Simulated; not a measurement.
# NSnSr3, r2SCAN: a self-consistent calculation at fixed positions

Program: an electronic-structure code (development build), plane waves with its own PAW datasets. The cell is a known structure type with other elements put in, then strained and with its atoms displaced. It was generated, and needn't be a real material.

## Input

Lengths are in Å, energies in eV and positions fractional. Keys for the starting density, mixing and convergence are left out.

```yaml
crystal:
  lattice:
    - [5.33501, 0.002794, 0.031451]
    - [0.002794, 5.357144, -0.005926]
    - [0.031451, -0.005926, 5.360211]
  atoms:
    - { symbol: "N", position: [0.957905, 0.010145, 0.976303] }
    - { symbol: Sn, position: [0.497203, 0.486569, 0.470031] }
    - { symbol: Sr, position: [0.002433, 0.519457, 0.4773] }
    - { symbol: Sr, position: [0.491385, 0.981745, 0.502721] }
    - { symbol: Sr, position: [0.512023, 0.504703, 0.969306] }
kpoints:
  mp_grid: { grid: [4, 4, 4], shift: [0.0, 0.0, 0.0] }
magnetization:
  spin_polarized: false
scf:
  occupations: { method: fermi_dirac }
  lower_state_search: "off"
hamiltonian:
  pseudopotentials: { kind: paw }
  xc: r2scan
basis:
  ecutwfc: 500
```

## Result

- Free energy: -17081.4976 eV per cell, -3416.2995 eV per atom (its zero depends on the PAW datasets)
- Energy extrapolated to zero smearing: -17081.4327 eV per cell
- Valence electrons: 49
- k-points at the start of the run: 36
- Spin: not polarised

Electrons near each atom are the smooth valence density's integral over a sphere (radii in Å: N 1.02, Sn 1.40, Sr 1.40). The spheres may overlap, only waves up to 11 Å⁻¹ are summed, and the values aren't ionic charges.

| Atom | Electrons |
|---|---|
| N 1 | 4.26 |
| Sn 2 | 13.07 |
| Sr 3 | 8.25 |
| Sr 4 | 8.24 |
| Sr 5 | 8.24 |

Long-wave Fourier components of the smooth valence density, as its integral over the cell times exp(-iG·r), in electrons:

| h k l | d, Å | Re | Im |
|---|---|---|---|
| 0 0 1 | 5.360 | -14.4 | -1.02 |
| 0 1 0 | 5.357 | -14.4 | 0.66 |
| 1 0 0 | 5.335 | -14.6 | 1.08 |
| 1 0 1 | 3.804 | 7.87 | 2.50 |
| 0 1 -1 | 3.793 | 8.19 | -2.91 |
| 0 1 1 | 3.785 | 8.05 | 1.63 |
| 1 1 0 | 3.782 | 8.29 | 1.04 |
| 1 -1 0 | 3.778 | 8.12 | 0.15 |
| 1 0 -1 | 3.759 | 8.39 | 1.63 |
| 1 -1 1 | 3.103 | 8.93 | 2.07 |
| 1 1 1 | 3.100 | 9.52 | -0.04 |
| 1 1 -1 | 3.080 | 8.94 | -0.94 |
| 1 -1 -1 | 3.074 | 9.43 | 1.19 |
| 0 0 2 | 2.680 | 21.1 | 5.97 |

This state isn't known to be the ground state.
